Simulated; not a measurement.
# Th2Te2O2, PBE: a self-consistent calculation at fixed positions

Program: an electronic-structure code (development build), plane waves with its own PAW datasets. The cell matches entry 4329801 of the Crystallography Open Database, at 1.024 times its volume per atom.

## Input

Lengths are in Å, energies in eV and positions fractional. Keys for the starting density, mixing and convergence are left out.

```yaml
crystal:
  lattice:
    - [4.150045, 0.0, 0.0]
    - [0.0, 4.150045, 0.0]
    - [0.0, 0.0, 7.588778]
  atoms:
    - { symbol: Th, position: [0.25, 0.25, 0.17116] }
    - { symbol: Th, position: [0.75, 0.75, 0.82884] }
    - { symbol: Te, position: [0.25, 0.25, 0.63421] }
    - { symbol: Te, position: [0.75, 0.75, 0.36579] }
    - { symbol: O, position: [0.75, 0.25, 0.0] }
    - { symbol: O, position: [0.25, 0.75, 0.0] }
kpoints:
  mp_grid: { grid: [4, 4, 3], shift: [0.5, 0.5, 0.0] }
magnetization:
  spin_polarized: false
scf:
  occupations: { method: fermi_dirac }
  lower_state_search: "off"
hamiltonian:
  pseudopotentials: { kind: paw }
  xc: pbe
basis:
  ecutwfc: 420
```

## Result

- Free energy: -41572.8465 eV per cell, -6928.8077 eV per atom (its zero depends on the PAW datasets)
- Energy extrapolated to zero smearing: -41572.8461 eV per cell
- Valence electrons: 68
- k-points at the start of the run: 6
- Spin: not polarised

Electrons near each atom are the smooth valence density's integral over a sphere (radii in Å: Th 1.40, Te 1.40, O 0.95). The spheres may overlap, only waves up to 11 Å⁻¹ are summed, and the values aren't ionic charges.

| Atom | Electrons |
|---|---|
| Th 1 | 8.51 |
| Th 2 | 8.51 |
| Te 3 | 14.24 |
| Te 4 | 14.24 |
| O 5 | 5.70 |
| O 6 | 5.70 |

Long-wave Fourier components of the smooth valence density, as its integral over the cell times exp(-iG·r), in electrons:

| h k l | d, Å | Re | Im |
|---|---|---|---|
| 0 0 1 | 7.589 | 1.39 | 0.00 |
| 0 0 2 | 3.794 | 1.17 | 0.00 |
| 0 1 1 | 3.641 | 7.05 | 0.00 |
| 0 1 -1 | 3.641 | -7.05 | 0.00 |
| 1 0 1 | 3.641 | 7.05 | 0.00 |
| 1 0 -1 | 3.641 | -7.05 | 0.00 |
| 1 1 0 | 2.934 | -16.8 | 0.00 |
| 1 -1 0 | 2.934 | 16.8 | 0.00 |
| 0 1 2 | 2.800 | -23.1 | 0.00 |
| 0 1 -2 | 2.800 | 23.1 | 0.00 |
| 1 0 2 | 2.800 | -23.1 | 0.00 |
| 1 0 -2 | 2.800 | 23.1 | 0.00 |
| 1 1 1 | 2.737 | 17.0 | 0.00 |
| 1 1 -1 | 2.737 | 17.0 | 0.00 |

This state isn't known to be the ground state.
